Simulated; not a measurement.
# Sc3SnB, a composed functional: a self-consistent calculation at fixed positions

Program: an electronic-structure code (development build), plane waves with its own PAW datasets. The cell matches entry 1511324 of the Crystallography Open Database, at 0.981 times its volume per atom.

## Input

Lengths are in Å, energies in eV and positions fractional. Keys for the starting density, mixing and convergence are left out.

```yaml
crystal:
  lattice:
    - [4.541901, 0.0, 0.0]
    - [0.0, 4.541901, 0.0]
    - [0.0, 0.0, 4.541901]
  atoms:
    - { symbol: Sc, position: [0.0, 0.5, 0.5] }
    - { symbol: Sc, position: [0.5, 0.0, 0.5] }
    - { symbol: Sc, position: [0.5, 0.5, 0.0] }
    - { symbol: Sn, position: [0.0, 0.0, 0.0] }
    - { symbol: B, position: [0.5, 0.5, 0.5] }
kpoints:
  mp_grid: { grid: [2, 2, 2], shift: [0, 0, 0] }
magnetization:
  spin_polarized: false
scf:
  occupations: { method: cold, width: 0.1527 }
hamiltonian:
  pseudopotentials: { kind: paw }
  xc: { preset: r2scan0, exx: 0.079 }
basis:
  ecutwfc: 500
```

## Result

The hybrid ran on the mesh above. Its free energy and density were then corrected to a 4×4×4 mesh, by adding the change that an r2SCAN run showed between the two meshes.

- Free energy: -12619.6034 eV per cell, -2523.9207 eV per atom (its zero depends on the PAW datasets)
- Valence electrons: 50
- k-points at the start of the run: 4
- Spin: not polarised

Electrons near each atom are the smooth valence density's integral over a sphere (radii in Å: Sc 1.40, Sn 1.40, B 1.15). The spheres may overlap, only waves up to 11 Å⁻¹ are summed, and the values aren't ionic charges.

| Atom | Electrons |
|---|---|
| Sc 1 | 9.66 |
| Sc 2 | 9.66 |
| Sc 3 | 9.66 |
| Sn 4 | 12.39 |
| B 5 | 3.11 |

Long-wave Fourier components of the smooth valence density, as its integral over the cell times exp(-iG·r), in electrons:

| h k l | d, Å | Re | Im |
|---|---|---|---|
| 0 0 1 | 4.542 | 0.09 | 0.00 |
| 0 1 0 | 4.542 | 0.09 | 0.00 |
| 1 0 0 | 4.542 | 0.09 | 0.00 |
| 0 1 1 | 3.212 | 3.85 | 0.00 |
| 0 1 -1 | 3.212 | 3.85 | 0.00 |
| 1 0 1 | 3.212 | 3.85 | 0.00 |
| 1 0 -1 | 3.212 | 3.85 | 0.00 |
| 1 1 0 | 3.212 | 3.85 | 0.00 |
| 1 -1 0 | 3.212 | 3.85 | 0.00 |
| 1 1 1 | 2.622 | 22.7 | 0.00 |
| 1 1 -1 | 2.622 | 22.7 | 0.00 |
| 1 -1 1 | 2.622 | 22.7 | 0.00 |
| 1 -1 -1 | 2.622 | 22.7 | 0.00 |
| 0 0 2 | 2.271 | 21.1 | 0.00 |

This state isn't known to be the ground state.
